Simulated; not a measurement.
# Hg10Pd4I, PBE: a self-consistent calculation at fixed positions

Program: an electronic-structure code (development build), plane waves with its own PAW datasets. The cell is a crystal's, with a point defect. It was generated, and needn't be a real material.

## Input

Lengths are in Å, energies in eV and positions fractional. Keys for the starting density, mixing and convergence are left out.

```yaml
crystal:
  lattice:
    - [10.226949, 0.168142, 0.052179]
    - [0.168142, 9.944055, 0.149741]
    - [0.016713, 0.047962, 3.151557]
  atoms:
    - { symbol: Hg, position: [0.036476, 0.206124, 0.109336] }
    - { symbol: Hg, position: [0.79285, 0.043616, 0.048655] }
    - { symbol: Hg, position: [0.97106, 0.766549, 0.934412] }
    - { symbol: Hg, position: [0.220013, 0.967155, 0.019095] }
    - { symbol: Hg, position: [0.525061, 0.274604, 0.901381] }
    - { symbol: Hg, position: [0.246038, 0.468991, 0.008328] }
    - { symbol: Hg, position: [0.45925, 0.723808, 0.032565] }
    - { symbol: Hg, position: [0.725105, 0.544032, 0.007565] }
    - { symbol: Pd, position: [0.235708, 0.711475, 0.602092] }
    - { symbol: Pd, position: [0.283468, 0.20139, 0.492852] }
    - { symbol: Pd, position: [0.782314, 0.308807, 0.411705] }
    - { symbol: Pd, position: [0.684474, 0.785459, 0.415921] }
    - { symbol: Hg, position: [0.03034, 0.494026, 0.96617] }
    - { symbol: Hg, position: [0.521359, 0.997324, 0.873622] }
    - { symbol: I, position: [0.487799, 0.477729, 0.504909] }
kpoints:
  mp_grid: { grid: [2, 2, 6], shift: [0.0, 0.5, 0.5] }
magnetization:
  spin_polarized: false
scf:
  occupations: { method: fermi_dirac }
  lower_state_search: "off"
hamiltonian:
  pseudopotentials: { kind: paw }
  xc: pbe
basis:
  ecutwfc: 420
```

## Result

- Free energy: -173532.0616 eV per cell, -11568.8041 eV per atom (its zero depends on the PAW datasets)
- Energy extrapolated to zero smearing: -173531.9629 eV per cell
- Valence electrons: 289
- k-points at the start of the run: 12
- Spin: not polarised

Electrons near each atom are the smooth valence density's integral over a sphere (radii in Å: Hg 1.40, Pd 1.40, I 1.40). The spheres may overlap, only waves up to 11 Å⁻¹ are summed, and the values aren't ionic charges.

| Atom | Electrons |
|---|---|
| Hg 1 | 18.55 |
| Hg 2 | 18.51 |
| Hg 3 | 18.52 |
| Hg 4 | 18.53 |
| Hg 5 | 18.88 |
| Hg 6 | 19.01 |
| Hg 7 | 18.72 |
| Hg 8 | 18.65 |
| Pd 9 | 17.20 |
| Pd 10 | 17.10 |
| Pd 11 | 17.10 |
| Pd 12 | 17.11 |
| Hg 13 | 18.94 |
| Hg 14 | 18.57 |
| I 15 | 15.47 |

Long-wave Fourier components of the smooth valence density, as its integral over the cell times exp(-iG·r), in electrons:

| h k l | d, Å | Re | Im |
|---|---|---|---|
| 1 0 0 | 10.222 | -15.5 | -6.92 |
| 0 1 0 | 9.937 | -16.1 | -0.73 |
| 1 1 0 | 7.246 | -1.68 | -0.99 |
| 1 -1 0 | 7.010 | -3.00 | 7.09 |
| 2 0 0 | 5.111 | -9.87 | -12.2 |
| 0 2 0 | 4.968 | -7.83 | -3.44 |
| 2 1 0 | 4.608 | -2.92 | 2.41 |
| 1 2 0 | 4.528 | -8.72 | -7.35 |
| 2 -1 0 | 4.485 | -10.6 | 4.52 |
| 1 -2 0 | 4.411 | 3.42 | 5.79 |
| 2 2 0 | 3.623 | -13.7 | -5.29 |
| 2 -2 0 | 3.505 | -24.8 | -14.0 |
| 3 0 0 | 3.407 | -14.9 | 2.04 |
| 0 3 0 | 3.312 | -9.92 | -14.4 |

This state isn't known to be the ground state.
